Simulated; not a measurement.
# Gd2Ge2Ti2, PBE: a self-consistent calculation at fixed positions

Program: an electronic-structure code (development build), plane waves with its own PAW datasets. The cell matches entry 1522160 of the Crystallography Open Database, at 1.037 times its volume per atom.

## Input

Lengths are in Å, energies in eV and positions fractional. Keys for the starting density, mixing and convergence are left out.

```yaml
crystal:
  lattice:
    - [-2.05814343, 2.05814343, 7.83126863]
    - [2.05814343, -2.05814343, 7.83126863]
    - [2.05814343, 2.05814343, -7.83126863]
  atoms:
    - { symbol: Gd, position: [0.3252, 0.3252, 0.0], spin: 7.0 }
    - { symbol: Gd, position: [0.6748, 0.6748, 0.0], spin: 7.0 }
    - { symbol: Ge, position: [0.1214, 0.1214, 0.0] }
    - { symbol: Ge, position: [0.8786, 0.8786, 0.0] }
    - { symbol: Ti, position: [0.0, 0.5, 0.5], spin: 1.0 }
    - { symbol: Ti, position: [0.5, 0.0, 0.5], spin: 1.0 }
kpoints:
  mp_grid: { grid: [5, 5, 6], shift: [0.5, 0.5, 0.5] }
magnetization:
  spin_polarized: true
scf:
  occupations: { method: fermi_dirac, width: 0.0151 }
hamiltonian:
  pseudopotentials: { kind: paw }
  xc: pbe
basis:
  ecutwfc: 420
```

## Result

- Free energy: -32257.8293 eV per cell, -5376.3049 eV per atom (its zero depends on the PAW datasets)
- Energy extrapolated to zero smearing: -32257.8282 eV per cell
- Valence electrons: 88
- k-points at the start of the run: 45
- Spin: collinear
- Total spin moment of the cell: about 17.6 μB

Electrons near each atom are the smooth valence density's integral over a sphere (radii in Å: Gd 1.40, Ge 1.40, Ti 1.40). The spheres may overlap, only waves up to 11 Å⁻¹ are summed, and the values aren't ionic charges. The spin moments are the program's own, from other spheres that don't overlap.

| Atom | Electrons | Spin moment, μB |
|---|---|---|
| Gd 1 | 15.73 | 7.22 |
| Gd 2 | 15.73 | 7.22 |
| Ge 3 | 13.12 | -0.05 |
| Ge 4 | 13.12 | -0.05 |
| Ti 5 | 10.77 | 0.83 |
| Ti 6 | 10.77 | 0.83 |

Long-wave Fourier components of the smooth valence density, as its integral over the cell times exp(-iG·r), in electrons:

| h k l | d, Å | Re | Im |
|---|---|---|---|
| 1 1 -1 | 7.831 | 4.13 | 0.00 |
| 0 1 0 | 3.981 | 4.49 | 0.00 |
| 0 1 -1 | 3.981 | 4.48 | 0.00 |
| 1 0 0 | 3.981 | 4.49 | 0.00 |
| 1 0 -1 | 3.981 | 4.48 | 0.00 |
| 2 2 -2 | 3.916 | -12.7 | 0.00 |
| 1 2 -2 | 3.232 | 8.41 | 0.00 |
| 1 2 -1 | 3.232 | 8.40 | 0.00 |
| 2 1 -2 | 3.232 | 8.41 | 0.00 |
| 2 1 -1 | 3.232 | 8.40 | 0.00 |
| 0 0 1 | 2.911 | 25.2 | 0.00 |
| 1 -1 0 | 2.911 | 25.2 | 0.00 |
| 0 2 -1 | 2.728 | -23.7 | 0.00 |
| 1 1 0 | 2.728 | -23.7 | 0.00 |

This state isn't known to be the ground state.
